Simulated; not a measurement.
# Mn, r2SCAN: a self-consistent calculation at fixed positions

Program: an electronic-structure code (development build), plane waves with its own PAW datasets. The cell is a known structure type with other elements put in, at an estimated volume. It was generated, and needn't be a real material.

## Input

Lengths are in Å, energies in eV and positions fractional. Keys for the starting density, mixing and convergence are left out.

```yaml
crystal:
  lattice:
    - [-1.605941, 1.605941, 1.324851]
    - [1.605941, -1.605941, 1.324851]
    - [1.605941, 1.605941, -1.324851]
  atoms:
    - { symbol: Mn, position: [0.0, 0.0, 0.0] }
kpoints:
  mp_grid: { grid: [9, 9, 8], shift: [0.0, 0.0, 0.5] }
magnetization:
  spin_polarized: false
scf:
  occupations: { method: fermi_dirac, width: 0.0211 }
  lower_state_search: "off"
hamiltonian:
  pseudopotentials: { kind: paw }
  xc: r2scan
basis:
  ecutwfc: 500
```

## Result

- Free energy: -3902.7951 eV per cell, -3902.7951 eV per atom (its zero depends on the PAW datasets)
- Energy extrapolated to zero smearing: -3902.7932 eV per cell
- Valence electrons: 15
- k-points at the start of the run: 180
- Spin: not polarised

Electrons near each atom are the smooth valence density's integral over a sphere (radii in Å: Mn 1.40). The spheres may overlap, only waves up to 11 Å⁻¹ are summed, and the values aren't ionic charges.

| Atom | Electrons |
|---|---|
| Mn 1 | 14.53 |

Long-wave Fourier components of the smooth valence density, as its integral over the cell times exp(-iG·r), in electrons:

| h k l | d, Å | Re | Im |
|---|---|---|---|
| 0 0 1 | 2.271 | 8.40 | 0.00 |
| 1 -1 0 | 2.271 | 8.41 | 0.00 |
| 0 1 -1 | 2.044 | 7.55 | 0.00 |
| 1 0 0 | 2.044 | 7.55 | 0.00 |
| 1 0 -1 | 2.044 | 7.55 | 0.00 |
| 0 1 0 | 2.044 | 7.55 | 0.00 |
| 1 -1 1 | 1.606 | 5.72 | 0.00 |
| 1 -1 -1 | 1.606 | 5.72 | 0.00 |
| 1 1 -1 | 1.325 | 4.11 | 0.00 |
| 0 1 1 | 1.263 | 3.83 | 0.00 |
| 0 1 -2 | 1.263 | 3.83 | 0.00 |
| 1 0 1 | 1.263 | 3.83 | 0.00 |
| 1 0 -2 | 1.263 | 3.83 | 0.00 |
| 1 -2 1 | 1.263 | 3.83 | 0.00 |

This state isn't known to be the ground state.
